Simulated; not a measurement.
# Cd2C2O6, PBE: a self-consistent calculation at fixed positions

Program: an electronic-structure code (development build), plane waves with its own PAW datasets. The cell is strained, with displaced atoms. It was generated, and needn't be a real material.

## Input

Lengths are in Å, energies in eV and positions fractional. Keys for the starting density, mixing and convergence are left out.

```yaml
crystal:
  lattice:
    - [2.571599, 4.245446, 0.044745]
    - [-2.564498, 4.241346, 0.03942]
    - [0.003512, -2.775286, 5.573689]
  atoms:
    - { symbol: Cd, position: [0.004335, 0.987719, 0.995418] }
    - { symbol: Cd, position: [0.510195, 0.504913, 0.497674] }
    - { symbol: C, position: [0.264605, 0.259992, 0.753935] }
    - { symbol: C, position: [0.750869, 0.748928, 0.245143] }
    - { symbol: O, position: [0.508449, 0.978739, 0.739162] }
    - { symbol: O, position: [0.253263, 0.524656, 0.748807] }
    - { symbol: O, position: [0.001494, 0.254018, 0.763622] }
    - { symbol: O, position: [0.493582, 0.00633, 0.245945] }
    - { symbol: O, position: [0.727015, 0.484505, 0.246957] }
    - { symbol: O, position: [0.017951, 0.755766, 0.255111] }
kpoints:
  mp_grid: { grid: [4, 4, 3], shift: [0.5, 0.5, 0.0] }
magnetization:
  spin_polarized: false
scf:
  occupations: { method: fermi_dirac }
  lower_state_search: "off"
hamiltonian:
  pseudopotentials: { kind: paw }
  xc: pbe
basis:
  ecutwfc: 420
```

## Result

- Free energy: -20413.5189 eV per cell, -2041.3519 eV per atom (its zero depends on the PAW datasets)
- Energy extrapolated to zero smearing: -20413.5189 eV per cell
- Valence electrons: 84
- k-points at the start of the run: 24
- Spin: not polarised

Electrons near each atom are the smooth valence density's integral over a sphere (radii in Å: Cd 1.40, C 1.06, O 0.95). The spheres may overlap, only waves up to 11 Å⁻¹ are summed, and the values aren't ionic charges.

| Atom | Electrons |
|---|---|
| Cd 1 | 18.57 |
| Cd 2 | 18.62 |
| C 3 | 5.43 |
| C 4 | 5.38 |
| O 5 | 5.84 |
| O 6 | 5.91 |
| O 7 | 5.85 |
| O 8 | 5.87 |
| O 9 | 5.83 |
| O 10 | 5.88 |

Long-wave Fourier components of the smooth valence density, as its integral over the cell times exp(-iG·r), in electrons:

| h k l | d, Å | Re | Im |
|---|---|---|---|
| 0 0 1 | 5.601 | 0.29 | 0.21 |
| 1 0 0 | 4.266 | -1.09 | -0.01 |
| 0 1 0 | 4.257 | -0.10 | 2.50 |
| 1 1 -1 | 4.095 | -0.04 | 2.58 |
| 0 1 -1 | 3.878 | 17.5 | -0.16 |
| 1 0 -1 | 3.877 | 17.1 | -2.37 |
| 1 1 0 | 3.817 | 18.2 | -0.74 |
| 1 0 1 | 3.055 | 39.7 | -0.13 |
| 0 1 1 | 3.048 | 37.9 | 0.24 |
| 1 1 -2 | 2.956 | 36.5 | -2.55 |
| 0 0 2 | 2.800 | -3.54 | 1.07 |
| 1 1 1 | 2.660 | 0.25 | 0.43 |
| 0 1 -2 | 2.658 | -0.57 | 0.88 |
| 1 0 -2 | 2.655 | 0.53 | -1.16 |

This state isn't known to be the ground state.
